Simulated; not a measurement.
# PdSbMn, a composed functional: a self-consistent calculation at fixed positions

Program: an electronic-structure code (development build), plane waves with its own PAW datasets. The cell is strained, with displaced atoms. It was generated, and needn't be a real material.

## Input

Lengths are in Å, energies in eV and positions fractional. Keys for the starting density, mixing and convergence are left out.

```yaml
crystal:
  lattice:
    - [-0.003251, 3.043037, 3.001339]
    - [3.071041, -0.030944, 3.029033]
    - [3.067194, 3.066883, -0.027097]
  atoms:
    - { symbol: Pd, position: [0.506803, 0.499182, 0.496466], spin: 1.0 }
    - { symbol: Sb, position: [0.999688, 0.016275, 0.988298] }
    - { symbol: Mn, position: [0.232643, 0.258825, 0.264844], spin: 4.5 }
kpoints:
  mp_grid: { grid: [3, 3, 3], shift: [0, 0, 0] }
magnetization:
  spin_polarized: true
scf:
  occupations: { method: fermi_dirac }
hamiltonian:
  pseudopotentials: { kind: paw }
  xc:
    exchange: hjs_pbesol
    correlation: pbesol
    exx: { coeff: 0.305, omega: 0.19 }
basis:
  ecutwfc: 420
```

## Result

The hybrid ran on the mesh above. Its free energy and density were then corrected to a 5×5×5 mesh, by adding the change that a PBEsol run showed between the two meshes.

- Free energy: -17249.3617 eV per cell, -5749.7872 eV per atom (its zero depends on the PAW datasets)
- Valence electrons: 48
- k-points at the start of the run: 14
- Spin: collinear
- Total spin moment of the cell: about 3.9 μB

Electrons near each atom are the smooth valence density's integral over a sphere (radii in Å: Pd 1.40, Sb 1.40, Mn 1.40). The spheres may overlap, only waves up to 11 Å⁻¹ are summed, and the values aren't ionic charges. The spin moments are the program's own, from other spheres that don't overlap.

| Atom | Electrons | Spin moment, μB |
|---|---|---|
| Pd 1 | 17.39 | 0.01 |
| Sb 2 | 13.27 | -0.20 |
| Mn 3 | 14.44 | 4.01 |

Long-wave Fourier components of the smooth valence density, as its integral over the cell times exp(-iG·r), in electrons:

| h k l | d, Å | Re | Im |
|---|---|---|---|
| 0 1 0 | 3.553 | -3.75 | -12.4 |
| 0 0 1 | 3.547 | -4.16 | -10.8 |
| 1 0 0 | 3.510 | -1.82 | -10.6 |
| 1 1 1 | 3.506 | -2.62 | 11.1 |
| 0 1 1 | 3.071 | 10.6 | 1.64 |
| 1 0 1 | 3.070 | 10.4 | 0.27 |
| 1 1 0 | 3.028 | 10.3 | -1.90 |
| 0 1 -1 | 2.176 | 22.9 | -0.96 |
| 1 -1 0 | 2.174 | 22.8 | 1.60 |
| 1 1 2 | 2.169 | 22.8 | -0.72 |
| 1 2 1 | 2.156 | 22.7 | -1.67 |
| 1 0 -1 | 2.156 | 22.5 | 0.63 |
| 2 1 1 | 2.137 | 22.5 | -0.08 |
| 1 -1 1 | 1.859 | -0.87 | -5.79 |

This state isn't known to be the ground state.
